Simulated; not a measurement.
# Co2B6In2, r2SCAN with spin-orbit coupling: a self-consistent calculation at fixed positions

Program: an electronic-structure code (development build), plane waves with its own PAW datasets. The cell is a known structure type with other elements put in, at an estimated volume. It was generated, and needn't be a real material.

## Input

Lengths are in Å, energies in eV and positions fractional. Keys for the starting density, mixing and convergence are left out.

```yaml
crystal:
  lattice:
    - [3.264763, 0.0, 0.0]
    - [1.632382, -9.423783, 0.0]
    - [0.0, 0.0, -3.200327]
  atoms:
    - { symbol: Co, position: [0.205, 0.59, 0.75] }
    - { symbol: Co, position: [0.795, 0.41, 0.25] }
    - { symbol: B, position: [0.653, 0.694, 0.75] }
    - { symbol: B, position: [0.347, 0.306, 0.25] }
    - { symbol: In, position: [0.928, 0.144, 0.75] }
    - { symbol: In, position: [0.072, 0.856, 0.25] }
    - { symbol: B, position: [0.326, 0.348, 0.75] }
    - { symbol: B, position: [0.674, 0.652, 0.25] }
    - { symbol: B, position: [0.525, 0.95, 0.75] }
    - { symbol: B, position: [0.475, 0.05, 0.25] }
kpoints:
  mp_grid: { grid: [6, 2, 6], shift: [0.5, 0.0, 0.5] }
magnetization:
  noncollinear: true
  spin_orbit: true
scf:
  occupations: { method: cold, width: 0.0164 }
hamiltonian:
  pseudopotentials: { kind: paw_fr }
  xc: r2scan
basis:
  ecutwfc: 500
```

## Result

- Free energy: -22396.9565 eV per cell, -2239.6957 eV per atom (its zero depends on the PAW datasets)
- Energy extrapolated to zero smearing: -22396.9564 eV per cell
- Valence electrons: 78
- k-points at the start of the run: 18
- Spin: spinor wavefunctions, with every site's spin moment under 0.01 μB

Electrons near each atom are the smooth valence density's integral over a sphere (radii in Å: Co 1.39, B 1.15, In 1.40). The spheres may overlap, only waves up to 11 Å⁻¹ are summed, and the values aren't ionic charges.

| Atom | Electrons |
|---|---|
| Co 1 | 17.20 |
| Co 2 | 17.20 |
| B 3 | 3.52 |
| B 4 | 3.52 |
| In 5 | 11.72 |
| In 6 | 11.72 |
| B 7 | 3.30 |
| B 8 | 3.30 |
| B 9 | 3.04 |
| B 10 | 3.04 |

Long-wave Fourier components of the smooth valence density, as its integral over the cell times exp(-iG·r), in electrons:

| h k l | d, Å | Re | Im |
|---|---|---|---|
| 0 1 0 | 9.424 | -12.6 | 0.00 |
| 0 2 0 | 4.712 | 6.67 | 0.00 |
| 1 0 0 | 3.217 | 15.4 | 0.00 |
| 1 1 0 | 3.217 | 15.4 | 0.00 |
| 0 3 0 | 3.141 | -3.57 | 0.00 |
| 0 1 1 | 3.030 | -2.96 | 0.00 |
| 0 1 -1 | 3.030 | 2.96 | 0.00 |
| 1 2 0 | 2.897 | -12.7 | 0.00 |
| 1 -1 0 | 2.897 | -12.7 | 0.00 |
| 0 2 1 | 2.647 | 32.4 | 0.00 |
| 0 2 -1 | 2.647 | -32.4 | 0.00 |
| 1 3 0 | 2.468 | 11.5 | 0.00 |
| 1 -2 0 | 2.468 | 11.4 | 0.00 |
| 0 4 0 | 2.356 | -25.1 | 0.00 |

A later search on this cell and these settings reached a state 7.5 meV per atom lower, so the state above isn't the ground state.
